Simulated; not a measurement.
# Be5Pd, a composed functional: a self-consistent calculation at fixed positions

Program: an electronic-structure code (development build), plane waves with its own PAW datasets. The cell is a known structure type with other elements put in, then strained and with its atoms displaced. It was generated, and needn't be a real material.

## Input

Lengths are in Å, energies in eV and positions fractional. Keys for the starting density, mixing and convergence are left out.

```yaml
crystal:
  lattice:
    - [-0.010844, 3.03146, 3.051169]
    - [3.016333, 0.0021, 3.038225]
    - [3.027459, 3.029642, -0.009026]
  atoms:
    - { symbol: Be, position: [0.691135, 0.558617, 0.69322] }
    - { symbol: Be, position: [0.110722, 0.649451, 0.62451] }
    - { symbol: Be, position: [0.599844, 0.638987, 0.133746] }
    - { symbol: Be, position: [0.555922, 0.075499, 0.707744] }
    - { symbol: Pd, position: [0.933681, 0.070945, 0.999828] }
    - { symbol: Be, position: [0.208176, 0.204586, 0.213468] }
kpoints:
  mp_grid: { grid: [5, 5, 5], shift: [0.5, 0.5, 0.5] }
magnetization:
  spin_polarized: false
scf:
  occupations: { method: fermi_dirac, width: 0.0275 }
  lower_state_search: "off"
hamiltonian:
  pseudopotentials: { kind: paw }
  xc:
    exchange: { pbe: { weight: 1.0, kappa: 1.006, mu: 0.2623 } }
    correlation: lda
basis:
  ecutwfc: 420
```

## Result

- Free energy: -7546.3970 eV per cell, -1257.7328 eV per atom (its zero depends on the PAW datasets)
- Energy extrapolated to zero smearing: -7546.3953 eV per cell
- Valence electrons: 28
- k-points at the start of the run: 63
- Spin: not polarised

Electrons near each atom are the smooth valence density's integral over a sphere (radii in Å: Be 1.31, Pd 1.40). The spheres may overlap, only waves up to 11 Å⁻¹ are summed, and the values aren't ionic charges.

| Atom | Electrons |
|---|---|
| Be 1 | 3.08 |
| Be 2 | 2.41 |
| Be 3 | 2.57 |
| Be 4 | 2.53 |
| Pd 5 | 17.79 |
| Be 6 | 2.10 |

Long-wave Fourier components of the smooth valence density, as its integral over the cell times exp(-iG·r), in electrons:

| h k l | d, Å | Re | Im |
|---|---|---|---|
| 1 0 0 | 3.515 | 10.9 | 5.62 |
| 0 0 1 | 3.512 | 12.7 | 0.95 |
| 1 1 1 | 3.498 | 11.4 | -1.57 |
| 0 1 0 | 3.495 | 10.8 | -5.04 |
| 1 1 0 | 3.049 | 10.9 | -0.93 |
| 1 0 1 | 3.030 | 9.40 | 4.77 |
| 0 1 1 | 3.027 | 10.2 | -5.44 |
| 1 0 -1 | 2.156 | 7.62 | 3.43 |
| 2 1 1 | 2.151 | 7.78 | 3.54 |
| 0 1 -1 | 2.148 | 7.52 | -3.54 |
| 1 1 2 | 2.142 | 8.28 | -0.01 |
| 1 -1 0 | 2.141 | 5.36 | 6.05 |
| 1 2 1 | 2.141 | 7.31 | -3.73 |
| 2 1 0 | 1.841 | 6.00 | 2.34 |

This state isn't known to be the ground state.
